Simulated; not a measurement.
# SO4Zn, PBE: a self-consistent calculation at fixed positions

Program: an electronic-structure code (development build), plane waves with its own PAW datasets. The cell is strained, with displaced atoms. It was generated, and needn't be a real material.

## Input

Lengths are in Å, energies in eV and positions fractional. Keys for the starting density, mixing and convergence are left out.

```yaml
crystal:
  lattice:
    - [-0.035467, 3.583266, 3.590676]
    - [3.53868, -0.001414, 3.556623]
    - [3.581696, 3.592228, -0.04443]
  atoms:
    - { symbol: S, position: [0.007944, 0.002588, 0.999] }
    - { symbol: O, position: [0.88082, 0.872351, 0.873671] }
    - { symbol: O, position: [0.865837, 0.875548, 0.371543] }
    - { symbol: O, position: [0.352266, 0.903715, 0.86697] }
    - { symbol: O, position: [0.875596, 0.354324, 0.901335] }
    - { symbol: Zn, position: [0.750203, 0.743233, 0.756429] }
kpoints:
  mp_grid: { grid: [4, 5, 4], shift: [0.5, 0.5, 0.5] }
magnetization:
  spin_polarized: false
scf:
  occupations: { method: fermi_dirac }
  lower_state_search: "off"
hamiltonian:
  pseudopotentials: { kind: paw }
  xc: pbe
basis:
  ecutwfc: 420
```

## Result

- Free energy: -6483.5139 eV per cell, -1080.5856 eV per atom (its zero depends on the PAW datasets)
- Energy extrapolated to zero smearing: -6483.5139 eV per cell
- Valence electrons: 42
- k-points at the start of the run: 40
- Spin: not polarised

Electrons near each atom are the smooth valence density's integral over a sphere (radii in Å: S 1.32, O 0.95, Zn 1.40). The spheres may overlap, only waves up to 11 Å⁻¹ are summed, and the values aren't ionic charges.

| Atom | Electrons |
|---|---|
| S 1 | 9.72 |
| O 2 | 6.10 |
| O 3 | 6.04 |
| O 4 | 6.15 |
| O 5 | 6.20 |
| Zn 6 | 15.68 |

Long-wave Fourier components of the smooth valence density, as its integral over the cell times exp(-iG·r), in electrons:

| h k l | d, Å | Re | Im |
|---|---|---|---|
| 0 0 1 | 4.179 | 11.6 | 16.5 |
| 1 0 0 | 4.165 | 11.4 | 16.4 |
| 0 1 0 | 4.113 | 11.4 | 15.7 |
| 1 1 1 | 4.111 | 10.9 | -16.8 |
| 1 1 0 | 3.595 | -5.90 | -0.48 |
| 1 0 1 | 3.588 | -3.84 | 0.32 |
| 0 1 1 | 3.577 | -5.74 | -0.10 |
| 1 0 -1 | 2.564 | 9.15 | 0.14 |
| 0 1 -1 | 2.543 | 9.19 | -1.36 |
| 2 1 1 | 2.536 | 9.12 | -0.27 |
| 1 1 2 | 2.536 | 9.06 | -1.33 |
| 1 -1 0 | 2.531 | 9.30 | -1.11 |
| 1 2 1 | 2.509 | 8.94 | -0.55 |
| 1 1 -1 | 2.182 | -3.65 | 1.34 |

This state isn't known to be the ground state.
